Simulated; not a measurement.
# O6Pb2TeMg, PBE: a self-consistent calculation at fixed positions

Program: an electronic-structure code (development build), plane waves with its own PAW datasets. The cell is strained, with displaced atoms. It was generated, and needn't be a real material.

## Input

Lengths are in Å, energies in eV and positions fractional. Keys for the starting density, mixing and convergence are left out.

```yaml
crystal:
  lattice:
    - [-0.072918, 3.960485, 3.97267]
    - [4.073788, -0.074176, 3.973928]
    - [4.01438, 3.902334, -0.014767]
  atoms:
    - { symbol: O, position: [0.754759, 0.248341, 0.266491] }
    - { symbol: O, position: [0.276111, 0.720936, 0.263475] }
    - { symbol: O, position: [0.293151, 0.738424, 0.734227] }
    - { symbol: O, position: [0.73049, 0.27332, 0.740763] }
    - { symbol: O, position: [0.263558, 0.272985, 0.726112] }
    - { symbol: O, position: [0.726524, 0.710416, 0.279719] }
    - { symbol: Pb, position: [0.2497, 0.239892, 0.23785] }
    - { symbol: Pb, position: [0.744119, 0.760928, 0.729986] }
    - { symbol: Te, position: [0.501864, 0.506343, 0.480384] }
    - { symbol: Mg, position: [0.016986, 0.993576, 0.990352] }
kpoints:
  mp_grid: { grid: [4, 4, 4], shift: [0.0, 0.0, 0.0] }
magnetization:
  spin_polarized: false
scf:
  occupations: { method: fermi_dirac }
  lower_state_search: "off"
hamiltonian:
  pseudopotentials: { kind: paw }
  xc: pbe
basis:
  ecutwfc: 420
```

## Result

- Free energy: -36118.9246 eV per cell, -3611.8925 eV per atom (its zero depends on the PAW datasets)
- Energy extrapolated to zero smearing: -36118.9246 eV per cell
- Valence electrons: 90
- k-points at the start of the run: 36
- Spin: not polarised

Electrons near each atom are the smooth valence density's integral over a sphere (radii in Å: O 0.95, Pb 1.40, Te 1.40, Mg 1.40). The spheres may overlap, only waves up to 11 Å⁻¹ are summed, and the values aren't ionic charges.

| Atom | Electrons |
|---|---|
| O 1 | 5.73 |
| O 2 | 5.88 |
| O 3 | 5.71 |
| O 4 | 5.73 |
| O 5 | 5.77 |
| O 6 | 5.92 |
| Pb 7 | 11.76 |
| Pb 8 | 11.77 |
| Te 9 | 16.25 |
| Mg 10 | 9.31 |

Long-wave Fourier components of the smooth valence density, as its integral over the cell times exp(-iG·r), in electrons:

| h k l | d, Å | Re | Im |
|---|---|---|---|
| 0 1 0 | 4.680 | -6.71 | 0.60 |
| 1 0 0 | 4.678 | -8.34 | -0.52 |
| 0 0 1 | 4.590 | -7.86 | -0.89 |
| 1 1 1 | 4.567 | -6.42 | -0.98 |
| 0 1 1 | 4.079 | 10.6 | -0.12 |
| 1 1 0 | 3.981 | 11.0 | -3.39 |
| 1 0 1 | 3.967 | 10.7 | -2.43 |
| 1 -1 0 | 2.892 | 21.8 | 1.35 |
| 1 0 -1 | 2.854 | 21.4 | -2.74 |
| 1 2 1 | 2.844 | 21.3 | 1.76 |
| 0 1 -1 | 2.816 | 21.3 | -3.46 |
| 2 1 1 | 2.804 | 20.6 | -1.13 |
| 1 1 2 | 2.798 | 20.3 | 6.67 |
| 1 -1 -1 | 2.472 | -1.26 | -1.01 |

This state isn't known to be the ground state.
